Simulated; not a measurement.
# Y2N2, PBE: a self-consistent calculation at fixed positions

Program: an electronic-structure code (development build), plane waves with its own PAW datasets. The cell is strained, with displaced atoms. It was generated, and needn't be a real material.

## Input

Lengths are in Å, energies in eV and positions fractional. Keys for the starting density, mixing and convergence are left out.

```yaml
crystal:
  lattice:
    - [-2.454534, 4.997204, 2.528883]
    - [2.504458, 0.043919, 2.49097]
    - [2.533923, 2.53107, 0.014454]
  atoms:
    - { symbol: "Y", position: [0.966687, 0.907882, 0.056489] }
    - { symbol: "Y", position: [0.460992, 0.499413, 0.995808] }
    - { symbol: "N", position: [0.245855, 0.779235, 0.447629] }
    - { symbol: "N", position: [0.744411, 0.227923, 0.467415] }
kpoints:
  mp_grid: { grid: [3, 6, 6], shift: [0.5, 0.0, 0.5] }
magnetization:
  spin_polarized: false
scf:
  occupations: { method: fermi_dirac, width: 0.0758 }
  lower_state_search: "off"
hamiltonian:
  pseudopotentials: { kind: paw }
  xc: pbe
basis:
  ecutwfc: 420
```

## Result

- Free energy: -8471.8569 eV per cell, -2117.9642 eV per atom (its zero depends on the PAW datasets)
- Energy extrapolated to zero smearing: -8471.8569 eV per cell
- Valence electrons: 32
- k-points at the start of the run: 54
- Spin: not polarised

Electrons near each atom are the smooth valence density's integral over a sphere (radii in Å: Y 1.40, N 1.02). The spheres may overlap, only waves up to 11 Å⁻¹ are summed, and the values aren't ionic charges.

| Atom | Electrons |
|---|---|
| Y 1 | 9.01 |
| Y 2 | 8.97 |
| N 3 | 4.80 |
| N 4 | 4.79 |

Long-wave Fourier components of the smooth valence density, as its integral over the cell times exp(-iG·r), in electrons:

| h k l | d, Å | Re | Im |
|---|---|---|---|
| 1 0 0 | 5.763 | 0.03 | -0.29 |
| 0 1 1 | 3.041 | -0.81 | 0.85 |
| 1 0 1 | 3.026 | -0.25 | -2.33 |
| 0 1 0 | 2.991 | 0.29 | 2.84 |
| 1 1 1 | 2.920 | 2.97 | 1.68 |
| 0 0 1 | 2.898 | 3.25 | -3.46 |
| 2 0 0 | 2.882 | 2.26 | 4.04 |
| 1 -1 0 | 2.853 | 2.86 | -0.97 |
| 1 -1 -1 | 2.506 | 14.0 | -0.45 |
| 2 0 1 | 2.503 | 13.4 | 4.24 |
| 1 1 0 | 2.493 | 12.7 | 3.95 |
| 2 1 1 | 2.315 | 0.27 | 0.55 |
| 1 0 -1 | 2.299 | -0.14 | 1.11 |
| 2 -1 0 | 2.269 | -0.38 | -2.35 |

This state isn't known to be the ground state.
